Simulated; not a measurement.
# PdZr2, a composed functional: a self-consistent calculation at fixed positions

Program: an electronic-structure code (development build), plane waves with its own PAW datasets. The cell is a known structure type with other elements put in, then strained and with its atoms displaced. It was generated, and needn't be a real material.

## Input

Lengths are in Å, energies in eV and positions fractional. Keys for the starting density, mixing and convergence are left out.

```yaml
crystal:
  lattice:
    - [0.000258, 3.235501, 0.003137]
    - [3.227752, 0.000258, -0.004042]
    - [1.620881, 1.612543, -5.494141]
  atoms:
    - { symbol: Pd, position: [0.017171, 0.023747, 0.992859] }
    - { symbol: Zr, position: [0.340713, 0.337444, 0.344731] }
    - { symbol: Zr, position: [0.653614, 0.690589, 0.6582] }
kpoints:
  mp_grid: { grid: [6, 6, 4], shift: [0.0, 0.0, 0.5] }
magnetization:
  spin_polarized: false
scf:
  occupations: { method: fermi_dirac }
  lower_state_search: "off"
hamiltonian:
  pseudopotentials: { kind: paw }
  xc: { exchange: b88, correlation: lyp }
basis:
  ecutwfc: 420
```

## Result

- Free energy: -15381.4230 eV per cell, -5127.1410 eV per atom (its zero depends on the PAW datasets)
- Energy extrapolated to zero smearing: -15381.3839 eV per cell
- Valence electrons: 42
- k-points at the start of the run: 72
- Spin: not polarised

Electrons near each atom are the smooth valence density's integral over a sphere (radii in Å: Pd 1.40, Zr 1.40). The spheres may overlap, only waves up to 11 Å⁻¹ are summed, and the values aren't ionic charges.

| Atom | Electrons |
|---|---|
| Pd 1 | 17.35 |
| Zr 2 | 10.26 |
| Zr 3 | 10.28 |

Long-wave Fourier components of the smooth valence density, as the integral over the cell of the density times exp(-iG·r), in electrons:

| h k l | d, Å | Re | Im |
|---|---|---|---|
| 0 0 1 | 5.494 | 5.11 | 0.81 |
| 1 0 0 | 3.105 | 5.11 | -1.42 |
| 1 0 1 | 3.102 | 7.23 | -0.80 |
| 0 1 1 | 3.099 | 5.81 | -0.66 |
| 0 1 0 | 3.095 | 6.41 | -1.30 |
| 0 0 2 | 2.747 | 6.75 | 1.05 |
| 1 0 -1 | 2.427 | 18.3 | -1.21 |
| 0 1 2 | 2.425 | 18.3 | -1.51 |
| 1 0 2 | 2.422 | 18.2 | -0.18 |
| 0 1 -1 | 2.418 | 18.1 | -2.52 |
| 1 1 1 | 2.285 | 16.6 | -2.50 |
| 1 -1 0 | 2.285 | 16.8 | 1.21 |
| 1 -1 -1 | 2.112 | 4.94 | -0.38 |
| 1 1 2 | 2.110 | 3.70 | -0.96 |

This state isn't known to be the ground state.
